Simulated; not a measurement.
# N6V2B2, a composed functional: a self-consistent calculation at fixed positions

Program: an electronic-structure code (development build), plane waves with its own PAW datasets. The cell is a known structure type with other elements put in, at an estimated volume. It was generated, and needn't be a real material.

## Input

Lengths are in Å, energies in eV and positions fractional. Keys for the starting density, mixing and convergence are left out.

```yaml
crystal:
  lattice:
    - [2.349123, 4.068796, 0.0]
    - [-2.349123, 4.068796, 0.0]
    - [-2.349123, 1.356262, 4.917813]
  atoms:
    - { symbol: "N", position: [0.9497, 0.5, 0.75] }
    - { symbol: "N", position: [0.5503, 0.1997, 0.75] }
    - { symbol: "N", position: [0.25, 0.8003, 0.75] }
    - { symbol: "N", position: [0.0503, 0.5, 0.25] }
    - { symbol: "N", position: [0.4497, 0.8003, 0.25] }
    - { symbol: "N", position: [0.75, 0.1997, 0.25] }
    - { symbol: V, position: [0.0, 0.0, 0.0] }
    - { symbol: V, position: [0.5, 0.0, 0.5] }
    - { symbol: B, position: [0.25, 0.5, 0.75] }
    - { symbol: B, position: [0.75, 0.5, 0.25] }
kpoints:
  mp_grid: { grid: [3, 3, 2], shift: [0, 0, 0] }
magnetization:
  spin_polarized: false
scf:
  occupations: { method: fermi_dirac }
hamiltonian:
  pseudopotentials: { kind: paw }
  xc:
    exchange: hjs_pbesol
    correlation: pbesol
    exx: { coeff: 0.292, omega: 0.195 }
basis:
  ecutwfc: 420
```

## Result

The hybrid ran on the mesh above. Its free energy and density were then corrected to a 5×5×4 mesh, by adding the change that a PBEsol run showed between the two meshes.

- Free energy: -8374.5739 eV per cell, -837.4574 eV per atom (its zero depends on the PAW datasets)
- Valence electrons: 62
- k-points at the start of the run: 8
- Spin: not polarised

Electrons near each atom are the smooth valence density's integral over a sphere (radii in Å: N 1.02, V 1.40, B 1.15). The spheres may overlap, only waves up to 11 Å⁻¹ are summed, and the values aren't ionic charges.

| Atom | Electrons |
|---|---|
| N 1 | 5.01 |
| N 2 | 5.01 |
| N 3 | 5.01 |
| N 4 | 5.01 |
| N 5 | 5.01 |
| N 6 | 5.01 |
| V 7 | 12.52 |
| V 8 | 12.52 |
| B 9 | 4.79 |
| B 10 | 4.79 |

Long-wave Fourier components of the smooth valence density, as its integral over the cell times exp(-iG·r), in electrons:

| h k l | d, Å | Re | Im |
|---|---|---|---|
| 1 0 -1 | 3.563 | 12.1 | 0.00 |
| 0 1 0 | 3.563 | 12.1 | 0.00 |
| 1 1 1 | 3.563 | 12.1 | 0.00 |
| 0 1 2 | 2.733 | 19.5 | 0.00 |
| 1 0 1 | 2.733 | 19.5 | 0.00 |
| 1 1 -1 | 2.733 | 19.5 | 0.00 |
| 0 0 2 | 2.459 | -5.03 | 0.00 |
| 1 -1 -1 | 2.349 | 7.24 | 0.00 |
| 2 1 0 | 2.349 | 7.25 | 0.00 |
| 1 2 1 | 2.349 | 7.24 | 0.00 |
| 1 -1 0 | 2.120 | -11.4 | 0.00 |
| 1 -1 -2 | 2.120 | 11.4 | 0.00 |
| 2 1 -1 | 2.120 | -11.4 | 0.00 |
| 1 2 0 | 2.120 | 11.4 | 0.00 |

This state isn't known to be the ground state.
